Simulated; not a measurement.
# Te2Zr2, BLYP: a self-consistent calculation at fixed positions

Program: an electronic-structure code (development build), plane waves with its own PAW datasets. The cell matches entry 1541223 of the Crystallography Open Database, at 0.969 times its volume per atom.

## Input

Lengths are in Å, energies in eV and positions fractional. Keys for the starting density, mixing and convergence are left out.

```yaml
crystal:
  lattice:
    - [3.90837485, 0.0, 0.0]
    - [-1.95418742, 3.38475156, 0.0]
    - [0.0, 0.0, 6.57002759]
  atoms:
    - { symbol: Te, position: [0.0, 0.0, 0.0] }
    - { symbol: Te, position: [0.0, 0.0, 0.5] }
    - { symbol: Zr, position: [0.3333, 0.6667, 0.25] }
    - { symbol: Zr, position: [0.6666, 0.3333, 0.75] }
kpoints:
  mp_grid: { grid: [5, 5, 3], shift: [0.0, 0.0, 0.5] }
magnetization:
  spin_polarized: false
scf:
  occupations: { method: cold, width: 0.0229 }
  lower_state_search: "off"
hamiltonian:
  pseudopotentials: { kind: paw }
  xc: blyp
basis:
  ecutwfc: 420
```

## Result

- Free energy: -22387.5485 eV per cell, -5596.8871 eV per atom (its zero depends on the PAW datasets)
- Energy extrapolated to zero smearing: -22387.5477 eV per cell
- Valence electrons: 56
- k-points at the start of the run: 18
- Spin: not polarised

Electrons near each atom are the smooth valence density's integral over a sphere (radii in Å: Te 1.40, Zr 1.40). The spheres may overlap, only waves up to 11 Å⁻¹ are summed, and the values aren't ionic charges.

| Atom | Electrons |
|---|---|
| Te 1 | 14.60 |
| Te 2 | 14.60 |
| Zr 3 | 10.32 |
| Zr 4 | 10.32 |

Long-wave Fourier components of the smooth valence density, as the integral over the cell of the density times exp(-iG·r), in electrons:

| h k l | d, Å | Re | Im |
|---|---|---|---|
| 1 -1 0 | 3.385 | 14.0 | 0.00 |
| 1 0 0 | 3.385 | 14.0 | 0.00 |
| 0 1 0 | 3.385 | 14.0 | 0.00 |
| 0 0 2 | 3.285 | 7.07 | 0.00 |
| 1 -1 1 | 3.009 | 10.3 | 0.00 |
| 1 -1 -1 | 3.009 | -10.3 | 0.00 |
| 1 0 1 | 3.009 | -10.3 | 0.00 |
| 1 0 -1 | 3.009 | 10.3 | 0.00 |
| 0 1 1 | 3.009 | 10.3 | 0.00 |
| 0 1 -1 | 3.009 | -10.3 | 0.00 |
| 1 -1 2 | 2.357 | 19.0 | 0.00 |
| 1 -1 -2 | 2.357 | 19.0 | 0.00 |
| 1 0 2 | 2.357 | 19.0 | 0.00 |
| 1 0 -2 | 2.357 | 19.0 | 0.00 |

This state isn't known to be the ground state.
